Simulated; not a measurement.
# YbMn2Bi2, PBE: a self-consistent calculation at fixed positions

Program: an electronic-structure code (development build), plane waves with its own PAW datasets. The cell is a known structure type with other elements put in, then strained and with its atoms displaced. It was generated, and needn't be a real material.

## Input

Lengths are in Å, energies in eV and positions fractional. Keys for the starting density, mixing and convergence are left out.

```yaml
crystal:
  lattice:
    - [4.630696, 0.026467, -0.005357]
    - [-2.292427, 3.886325, 0.144804]
    - [-0.008813, 0.269976, 7.416957]
  atoms:
    - { symbol: Yb, position: [0.002862, 0.965777, 0.996943], spin: 1.0 }
    - { symbol: Mn, position: [0.328853, 0.650983, 0.622984], spin: 4.5 }
    - { symbol: Mn, position: [0.652707, 0.335238, 0.365893], spin: 4.5 }
    - { symbol: Bi, position: [0.327914, 0.648077, 0.260607] }
    - { symbol: Bi, position: [0.631928, 0.293184, 0.739583] }
kpoints:
  mp_grid: { grid: [5, 5, 3], shift: [0.5, 0.5, 0.5] }
magnetization:
  spin_polarized: true
scf:
  occupations: { method: fermi_dirac, width: 0.06 }
hamiltonian:
  pseudopotentials: { kind: paw }
  xc: pbe
basis:
  ecutwfc: 420
```

## Result

- Free energy: -46385.7067 eV per cell, -9277.1413 eV per atom (its zero depends on the PAW datasets)
- Energy extrapolated to zero smearing: -46385.6893 eV per cell
- Valence electrons: 84
- k-points at the start of the run: 38
- Spin: collinear
- Total spin moment of the cell: about 0.0 μB

Electrons near each atom are the smooth valence density's integral over a sphere (radii in Å: Yb 1.40, Mn 1.40, Bi 1.40). The spheres may overlap, only waves up to 11 Å⁻¹ are summed, and the values aren't ionic charges. The spin moments are the program's own, from other spheres that don't overlap.

| Atom | Electrons | Spin moment, μB |
|---|---|---|
| Yb 1 | 22.00 | -0.01 |
| Mn 2 | 14.10 | 3.84 |
| Mn 3 | 14.10 | -3.79 |
| Bi 4 | 13.12 | 0.00 |
| Bi 5 | 13.10 | 0.00 |

Long-wave Fourier components of the smooth valence density, as its integral over the cell times exp(-iG·r), in electrons:

| h k l | d, Å | Re | Im |
|---|---|---|---|
| 0 0 1 | 7.402 | 1.11 | -0.24 |
| 1 0 0 | 4.000 | -5.40 | -2.57 |
| 1 -1 0 | 3.959 | -1.50 | -3.95 |
| 0 1 0 | 3.892 | -3.33 | 1.81 |
| 0 0 2 | 3.701 | -1.87 | 0.66 |
| 1 0 1 | 3.571 | 25.6 | 0.24 |
| 0 1 1 | 3.553 | 29.3 | 6.94 |
| 1 -1 -1 | 3.550 | 23.1 | -4.02 |
| 1 0 -1 | 3.469 | 27.5 | 1.17 |
| 1 -1 1 | 3.435 | 25.6 | -5.13 |
| 0 1 -1 | 3.346 | 23.6 | 0.74 |
| 0 1 2 | 2.785 | 36.7 | 6.69 |
| 1 0 2 | 2.765 | 9.30 | -0.54 |
| 1 -1 -2 | 2.759 | 6.20 | -3.73 |

This state isn't known to be the ground state.
